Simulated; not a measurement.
# InAu2Pr, PBE: a self-consistent calculation at fixed positions

Program: an electronic-structure code (development build), plane waves with its own PAW datasets. The cell matches entry 1510426 of the Crystallography Open Database, at 1.012 times its volume per atom.

## Input

Lengths are in Å, energies in eV and positions fractional. Keys for the starting density, mixing and convergence are left out.

```yaml
crystal:
  lattice:
    - [0.0, 3.541241, 3.541241]
    - [3.541241, 0.0, 3.541241]
    - [3.541241, 3.541241, 0.0]
  atoms:
    - { symbol: In, position: [0.0, 0.0, 0.0] }
    - { symbol: Au, position: [0.25, 0.25, 0.25] }
    - { symbol: Au, position: [0.75, 0.75, 0.75] }
    - { symbol: Pr, position: [0.5, 0.5, 0.5] }
kpoints:
  mp_grid: { grid: [5, 5, 5], shift: [0.0, 0.0, 0.0] }
magnetization:
  spin_polarized: false
scf:
  occupations: { method: fermi_dirac }
  lower_state_search: "off"
hamiltonian:
  pseudopotentials: { kind: paw }
  xc: pbe
basis:
  ecutwfc: 420
```

## Result

- Free energy: -38833.2322 eV per cell, -9708.3080 eV per atom (its zero depends on the PAW datasets)
- Energy extrapolated to zero smearing: -38833.0101 eV per cell
- Valence electrons: 64
- k-points at the start of the run: 10
- Spin: not polarised

Electrons near each atom are the smooth valence density's integral over a sphere (radii in Å: In 1.40, Au 1.40, Pr 1.40). The spheres may overlap, only waves up to 11 Å⁻¹ are summed, and the values aren't ionic charges.

| Atom | Electrons |
|---|---|
| In 1 | 11.43 |
| Au 2 | 17.87 |
| Au 3 | 17.87 |
| Pr 4 | 10.45 |

Long-wave Fourier components of the smooth valence density, as the integral over the cell of the density times exp(-iG·r), in electrons:

| h k l | d, Å | Re | Im |
|---|---|---|---|
| 0 0 1 | 4.089 | 1.50 | 0.00 |
| 0 1 0 | 4.089 | 1.50 | 0.00 |
| 1 0 0 | 4.089 | 1.50 | 0.00 |
| 1 1 1 | 4.089 | 1.50 | 0.00 |
| 0 1 1 | 3.541 | -11.2 | 0.00 |
| 1 0 1 | 3.541 | -11.2 | 0.00 |
| 1 1 0 | 3.541 | -11.2 | 0.00 |
| 0 1 -1 | 2.504 | 29.8 | 0.00 |
| 1 0 -1 | 2.504 | 29.8 | 0.00 |
| 1 1 2 | 2.504 | 29.8 | 0.00 |
| 1 -1 0 | 2.504 | 29.8 | 0.00 |
| 1 2 1 | 2.504 | 29.8 | 0.00 |
| 2 1 1 | 2.504 | 29.8 | 0.00 |
| 0 1 2 | 2.135 | 2.29 | 0.00 |

This state isn't known to be the ground state. Spin polarisation was switched off, and a magnetic state may lie much lower.
